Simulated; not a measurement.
# Cl8Pa2, r2SCAN: a self-consistent calculation at fixed positions

Program: an electronic-structure code (development build), plane waves with its own PAW datasets. The cell is a known structure type with other elements put in, at an estimated volume. It was generated, and needn't be a real material.

## Input

Lengths are in Å, energies in eV and positions fractional. Keys for the starting density, mixing and convergence are left out.

```yaml
crystal:
  lattice:
    - [-4.232411, 4.232411, 3.816557]
    - [4.232411, -4.232411, 3.816557]
    - [4.232411, 4.232411, -3.816557]
  atoms:
    - { symbol: Cl, position: [0.361, 0.804, 0.557] }
    - { symbol: Cl, position: [0.804, 0.747, 0.443] }
    - { symbol: Cl, position: [0.747, 0.804, 0.943] }
    - { symbol: Cl, position: [0.804, 0.361, 0.057] }
    - { symbol: Cl, position: [0.639, 0.196, 0.443] }
    - { symbol: Cl, position: [0.196, 0.639, 0.943] }
    - { symbol: Cl, position: [0.253, 0.196, 0.057] }
    - { symbol: Cl, position: [0.196, 0.253, 0.557] }
    - { symbol: Pa, position: [0.125, 0.875, 0.25] }
    - { symbol: Pa, position: [0.875, 0.125, 0.75] }
kpoints:
  mp_grid: { grid: [3, 3, 3], shift: [0.5, 0.5, 0.5] }
magnetization:
  spin_polarized: false
scf:
  occupations: { method: gaussian, width: 0.0245 }
  lower_state_search: "off"
hamiltonian:
  pseudopotentials: { kind: paw }
  xc: r2scan
basis:
  ecutwfc: 500
```

## Result

- Free energy: -36004.4614 eV per cell, -3600.4461 eV per atom (its zero depends on the PAW datasets)
- Energy extrapolated to zero smearing: -36004.4591 eV per cell
- Valence electrons: 82
- k-points at the start of the run: 6
- Spin: not polarised

Electrons near each atom are the smooth valence density's integral over a sphere (radii in Å: Cl 1.28, Pa 1.40). The spheres may overlap, only waves up to 11 Å⁻¹ are summed, and the values aren't ionic charges.

| Atom | Electrons |
|---|---|
| Cl 1 | 6.26 |
| Cl 2 | 6.26 |
| Cl 3 | 6.26 |
| Cl 4 | 6.26 |
| Cl 5 | 6.26 |
| Cl 6 | 6.26 |
| Cl 7 | 6.26 |
| Cl 8 | 6.26 |
| Pa 9 | 9.57 |
| Pa 10 | 9.57 |

Long-wave Fourier components of the smooth valence density, as its integral over the cell times exp(-iG·r), in electrons:

| h k l | d, Å | Re | Im |
|---|---|---|---|
| 0 1 0 | 5.669 | 13.0 | 0.00 |
| 0 1 -1 | 5.669 | -13.0 | 0.00 |
| 1 0 0 | 5.669 | 13.0 | 0.00 |
| 1 0 -1 | 5.669 | 13.0 | 0.00 |
| 1 -1 1 | 4.232 | -19.3 | 0.00 |
| 1 -1 -1 | 4.232 | 19.3 | 0.00 |
| 0 1 1 | 3.391 | -1.53 | 0.00 |
| 0 1 -2 | 3.391 | 1.53 | 0.00 |
| 1 0 1 | 3.391 | 1.53 | 0.00 |
| 1 0 -2 | 3.391 | 1.53 | 0.00 |
| 1 -2 0 | 3.391 | 1.53 | 0.00 |
| 1 -2 1 | 3.391 | 1.53 | 0.00 |
| 2 -1 0 | 3.391 | 1.53 | 0.00 |
| 2 -1 -1 | 3.391 | -1.53 | 0.00 |

This state isn't known to be the ground state.
